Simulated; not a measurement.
# Br4Pd8Ba, PBE: a self-consistent calculation at fixed positions

Program: an electronic-structure code (development build), plane waves with its own PAW datasets. The cell is a known structure type with other elements put in, at an estimated volume. It was generated, and needn't be a real material.

## Input

Lengths are in Å, energies in eV and positions fractional. Keys for the starting density, mixing and convergence are left out.

```yaml
crystal:
  lattice:
    - [0.0, 0.0, 4.328113]
    - [5.687485, -5.687485, 2.164057]
    - [5.687485, 5.687485, -2.164057]
  atoms:
    - { symbol: Br, position: [0.4259, 0.8085, 0.6603] }
    - { symbol: Br, position: [0.2344, 0.3397, 0.8085] }
    - { symbol: Br, position: [0.5741, 0.1915, 0.3397] }
    - { symbol: Br, position: [0.7656, 0.6603, 0.1915] }
    - { symbol: Pd, position: [0.664, 0.5626, 0.8906] }
    - { symbol: Pd, position: [0.2266, 0.1094, 0.5626] }
    - { symbol: Pd, position: [0.336, 0.4374, 0.1094] }
    - { symbol: Pd, position: [0.7734, 0.8906, 0.4374] }
    - { symbol: Pd, position: [0.3651, 0.6503, 0.3805] }
    - { symbol: Pd, position: [0.0154, 0.6195, 0.6503] }
    - { symbol: Pd, position: [0.6349, 0.3497, 0.6195] }
    - { symbol: Pd, position: [0.9846, 0.3805, 0.3497] }
    - { symbol: Ba, position: [0.0, 0.0, 0.0] }
kpoints:
  mp_grid: { grid: [5, 3, 3], shift: [0.0, 0.0, 0.0] }
magnetization:
  spin_polarized: false
scf:
  occupations: { method: fermi_dirac, width: 0.0242 }
  lower_state_search: "off"
hamiltonian:
  pseudopotentials: { kind: paw }
  xc: pbe
basis:
  ecutwfc: 420
```

## Result

- Free energy: -72864.4055 eV per cell, -5604.9543 eV per atom (its zero depends on the PAW datasets)
- Energy extrapolated to zero smearing: -72864.3884 eV per cell
- Valence electrons: 182
- k-points at the start of the run: 23
- Spin: not polarised

Electrons near each atom are the smooth valence density's integral over a sphere (radii in Å: Br 1.40, Pd 1.40, Ba 1.40). The spheres may overlap, only waves up to 11 Å⁻¹ are summed, and the values aren't ionic charges.

| Atom | Electrons |
|---|---|
| Br 1 | 6.20 |
| Br 2 | 6.20 |
| Br 3 | 6.20 |
| Br 4 | 6.20 |
| Pd 5 | 17.22 |
| Pd 6 | 17.22 |
| Pd 7 | 17.22 |
| Pd 8 | 17.22 |
| Pd 9 | 17.23 |
| Pd 10 | 17.23 |
| Pd 11 | 17.23 |
| Pd 12 | 17.23 |
| Ba 13 | 7.26 |

Long-wave Fourier components of the smooth valence density, as its integral over the cell times exp(-iG·r), in electrons:

| h k l | d, Å | Re | Im |
|---|---|---|---|
| 0 0 1 | 8.043 | -43.5 | 0.00 |
| 0 1 0 | 8.043 | -43.5 | 0.00 |
| 0 1 1 | 5.688 | -15.4 | 0.00 |
| 0 1 -1 | 5.688 | -15.4 | 0.00 |
| 1 0 0 | 4.045 | -2.50 | 0.00 |
| 1 0 -1 | 4.045 | -2.50 | 0.00 |
| 1 1 0 | 4.045 | -2.50 | 0.00 |
| 1 1 -1 | 4.045 | -2.50 | 0.00 |
| 0 0 2 | 4.022 | 13.7 | 0.00 |
| 0 2 0 | 4.022 | 13.7 | 0.00 |
| 0 1 2 | 3.597 | 4.86 | 0.00 |
| 0 2 1 | 3.597 | 36.4 | 0.00 |
| 0 1 -2 | 3.597 | 36.4 | 0.00 |
| 0 2 -1 | 3.597 | 4.86 | 0.00 |

This state isn't known to be the ground state.
